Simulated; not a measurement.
# C6BaPb, a composed functional: a self-consistent calculation at fixed positions

Program: an electronic-structure code (development build), plane waves with its own PAW datasets. The cell is a known structure type with other elements put in, at an estimated volume. It was generated, and needn't be a real material.

## Input

Lengths are in Å, energies in eV and positions fractional. Keys for the starting density, mixing and convergence are left out.

```yaml
crystal:
  lattice:
    - [4.678331, 0.0, 0.0]
    - [-0.556364, 4.645132, 0.0]
    - [-0.556364, -0.626981, 4.602623]
  atoms:
    - { symbol: C, position: [0.272, 0.272, 0.861] }
    - { symbol: C, position: [0.861, 0.272, 0.272] }
    - { symbol: C, position: [0.272, 0.861, 0.272] }
    - { symbol: C, position: [0.728, 0.728, 0.139] }
    - { symbol: C, position: [0.728, 0.139, 0.728] }
    - { symbol: C, position: [0.139, 0.728, 0.728] }
    - { symbol: Ba, position: [0.5, 0.5, 0.5] }
    - { symbol: Pb, position: [0.0, 0.0, 0.0] }
kpoints:
  mp_grid: { grid: [4, 4, 4], shift: [0.0, 0.0, 0.0] }
magnetization:
  spin_polarized: false
scf:
  occupations: { method: cold, width: 0.0313 }
  lower_state_search: "off"
hamiltonian:
  pseudopotentials: { kind: paw }
  xc: { exchange: r2scan, correlation: pbe }
total_charge: -1
basis:
  ecutwfc: 500
```

## Result

- Free energy: -19344.5620 eV per cell, -2418.0702 eV per atom (its zero depends on the PAW datasets)
- Energy extrapolated to zero smearing: -19344.5621 eV per cell
- Valence electrons: 49
- k-points at the start of the run: 13
- Spin: not polarised

Electrons near each atom are the smooth valence density's integral over a sphere (radii in Å: C 1.06, Ba 1.40, Pb 1.40). The spheres may overlap, only waves up to 11 Å⁻¹ are summed, and the values aren't ionic charges.

| Atom | Electrons |
|---|---|
| C 1 | 3.63 |
| C 2 | 3.63 |
| C 3 | 3.63 |
| C 4 | 3.63 |
| C 5 | 3.63 |
| C 6 | 3.63 |
| Ba 7 | 7.90 |
| Pb 8 | 14.07 |

Long-wave Fourier components of the smooth valence density, as its integral over the cell times exp(-iG·r), in electrons:

| h k l | d, Å | Re | Im |
|---|---|---|---|
| 0 0 1 | 4.603 | 6.36 | 0.00 |
| 0 1 0 | 4.603 | 6.36 | 0.00 |
| 1 0 0 | 4.603 | 6.36 | 0.00 |
| 0 1 -1 | 3.499 | 9.20 | 0.00 |
| 1 0 -1 | 3.499 | 9.20 | 0.00 |
| 1 -1 0 | 3.499 | 9.20 | 0.00 |
| 1 1 0 | 3.055 | 12.9 | 0.00 |
| 0 1 1 | 3.055 | 12.9 | 0.00 |
| 1 0 1 | 3.055 | 12.9 | 0.00 |
| 1 1 -1 | 2.786 | 7.66 | 0.00 |
| 1 -1 1 | 2.786 | 7.66 | 0.00 |
| 1 -1 -1 | 2.786 | 7.66 | 0.00 |
| 1 1 1 | 2.358 | -4.25 | 0.00 |
| 0 0 2 | 2.301 | 0.51 | 0.00 |

This state isn't known to be the ground state.
